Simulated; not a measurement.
# Ta2Rb4S8Cu2Se, r2SCAN: a self-consistent calculation at fixed positions

Program: an electronic-structure code (development build), plane waves with its own PAW datasets. The cell is a crystal's, with a point defect. It was generated, and needn't be a real material.

## Input

Lengths are in Å, energies in eV and positions fractional. Keys for the starting density, mixing and convergence are left out.

```yaml
crystal:
  lattice:
    - [-5.557894, 0.030692, 0.159773]
    - [2.438537, -0.259734, 12.221163]
    - [2.741906, 6.591651, -0.218319]
  atoms:
    - { symbol: Ta, position: [0.58747, 0.233068, 0.236234] }
    - { symbol: Ta, position: [0.381275, 0.747193, 0.736223] }
    - { symbol: Rb, position: [0.466662, 0.891559, 0.235503] }
    - { symbol: Rb, position: [0.808155, 0.612757, 0.258273] }
    - { symbol: Rb, position: [0.567114, 0.098945, 0.747343] }
    - { symbol: Rb, position: [0.216289, 0.395987, 0.757] }
    - { symbol: S, position: [0.523828, 0.341909, 0.451042] }
    - { symbol: S, position: [0.808809, 0.353916, 0.035126] }
    - { symbol: S, position: [0.20675, 0.136074, 0.066019] }
    - { symbol: S, position: [0.918642, 0.119435, 0.459863] }
    - { symbol: S, position: [0.513402, 0.639952, 0.567048] }
    - { symbol: S, position: [0.196402, 0.658101, 0.950357] }
    - { symbol: S, position: [0.747344, 0.86321, 0.951168] }
    - { symbol: S, position: [0.0854, 0.86272, 0.552805] }
    - { symbol: Cu, position: [0.130753, 0.254802, 0.242549] }
    - { symbol: Cu, position: [0.854063, 0.754222, 0.733434] }
    - { symbol: Se, position: [0.406553, 0.492556, 0.383732] }
kpoints:
  mp_grid: { grid: [4, 2, 3], shift: [0.0, 0.5, 0.5] }
magnetization:
  spin_polarized: false
scf:
  occupations: { method: fermi_dirac }
  lower_state_search: "off"
hamiltonian:
  pseudopotentials: { kind: paw }
  xc: r2scan
total_charge: 2
basis:
  ecutwfc: 500
```

## Result

- Free energy: -59014.6867 eV per cell, -3471.4522 eV per atom (its zero depends on the PAW datasets)
- Energy extrapolated to zero smearing: -59014.6438 eV per cell
- Valence electrons: 162
- k-points at the start of the run: 12
- Spin: not polarised

Electrons near each atom are the smooth valence density's integral over a sphere (radii in Å: Ta 1.40, Rb 1.40, S 1.32, Cu 1.40, Se 1.40). The spheres may overlap, only waves up to 11 Å⁻¹ are summed, and the values aren't ionic charges.

| Atom | Electrons |
|---|---|
| Ta 1 | 11.35 |
| Ta 2 | 11.47 |
| Rb 3 | 7.45 |
| Rb 4 | 7.48 |
| Rb 5 | 7.44 |
| Rb 6 | 7.43 |
| S 7 | 5.77 |
| S 8 | 5.23 |
| S 9 | 5.57 |
| S 10 | 5.14 |
| S 11 | 5.80 |
| S 12 | 5.35 |
| S 13 | 5.35 |
| S 14 | 5.31 |
| Cu 15 | 18.86 |
| Cu 16 | 18.83 |
| Se 17 | 15.36 |

Long-wave Fourier components of the smooth valence density, as its integral over the cell times exp(-iG·r), in electrons:

| h k l | d, Å | Re | Im |
|---|---|---|---|
| 0 1 0 | 12.278 | -12.0 | 0.46 |
| 0 0 1 | 6.603 | -11.1 | -8.86 |
| 0 2 0 | 6.139 | -43.4 | 0.67 |
| 0 1 -1 | 5.918 | 58.6 | -11.8 |
| 0 1 1 | 5.718 | -37.8 | 4.98 |
| 1 0 0 | 5.069 | -10.2 | -5.93 |
| 1 0 -1 | 5.057 | 22.3 | -2.88 |
| 1 -1 0 | 4.995 | 23.7 | 9.87 |
| 1 -1 -1 | 4.922 | -19.6 | 4.92 |
| 0 2 -1 | 4.591 | -8.63 | 8.85 |
| 1 1 -1 | 4.463 | -0.16 | -4.60 |
| 1 1 0 | 4.427 | -9.08 | 9.38 |
| 0 2 1 | 4.406 | -11.1 | -7.04 |
| 1 -2 0 | 4.284 | -23.8 | -6.01 |

This state isn't known to be the ground state.
